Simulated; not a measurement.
# Ru3B2Ce, PBE with spin-orbit coupling: a self-consistent calculation at fixed positions

Program: an electronic-structure code (development build), plane waves with its own PAW datasets. The cell is a known structure type with other elements put in, at an estimated volume. It was generated, and needn't be a real material.

## Input

Lengths are in Å, energies in eV and positions fractional. Keys for the starting density, mixing and convergence are left out.

```yaml
crystal:
  lattice:
    - [2.788331, 4.829528, 0.0]
    - [-2.788331, 4.829528, 0.0]
    - [0.0, 0.0, 3.15083]
  atoms:
    - { symbol: Ru, position: [0.5, 0.5, 0.5] }
    - { symbol: Ru, position: [0.5, 0.0, 0.5] }
    - { symbol: Ru, position: [0.0, 0.5, 0.5] }
    - { symbol: B, position: [0.3333, 0.3334, 0.0] }
    - { symbol: B, position: [0.6666, 0.6667, 0.0] }
    - { symbol: Ce, position: [0.0, 0.0, 0.0] }
kpoints:
  mp_grid: { grid: [4, 4, 6], shift: [0.0, 0.0, 0.0] }
magnetization:
  noncollinear: true
  spin_orbit: true
scf:
  occupations: { method: fermi_dirac, width: 0.0123 }
hamiltonian:
  pseudopotentials: { kind: paw_fr }
  xc: pbe
basis:
  ecutwfc: 420
```

## Result

- Free energy: -24536.8199 eV per cell, -4089.4700 eV per atom (its zero depends on the PAW datasets)
- Energy extrapolated to zero smearing: -24536.8189 eV per cell
- Valence electrons: 66
- k-points at the start of the run: 28
- Spin: spinor wavefunctions, with every site's spin moment under 0.01 μB

Electrons near each atom are the smooth valence density's integral over a sphere (radii in Å: Ru 1.40, B 1.15, Ce 1.40). The spheres may overlap, only waves up to 11 Å⁻¹ are summed, and the values aren't ionic charges.

| Atom | Electrons |
|---|---|
| Ru 1 | 15.35 |
| Ru 2 | 15.34 |
| Ru 3 | 15.34 |
| B 4 | 2.95 |
| B 5 | 2.95 |
| Ce 6 | 9.38 |

Long-wave Fourier components of the smooth valence density, as its integral over the cell times exp(-iG·r), in electrons:

| h k l | d, Å | Re | Im |
|---|---|---|---|
| 0 1 0 | 4.830 | -7.20 | 0.00 |
| 1 0 0 | 4.830 | -7.20 | 0.00 |
| 1 1 0 | 4.830 | -7.19 | 0.00 |
| 0 0 1 | 3.151 | -22.3 | 0.00 |
| 1 -1 0 | 2.788 | -2.81 | 0.00 |
| 1 2 0 | 2.788 | -2.81 | 0.00 |
| 2 1 0 | 2.788 | -2.81 | 0.00 |
| 0 1 1 | 2.639 | 10.9 | 0.00 |
| 0 1 -1 | 2.639 | 10.9 | 0.00 |
| 1 0 1 | 2.639 | 10.9 | 0.00 |
| 1 0 -1 | 2.639 | 10.9 | 0.00 |
| 1 1 1 | 2.639 | 10.9 | 0.00 |
| 1 1 -1 | 2.639 | 10.9 | 0.00 |
| 0 2 0 | 2.415 | 24.6 | 0.00 |

This state isn't known to be the ground state. An open f shell has many self-consistent states, and a run often ends in a higher one.
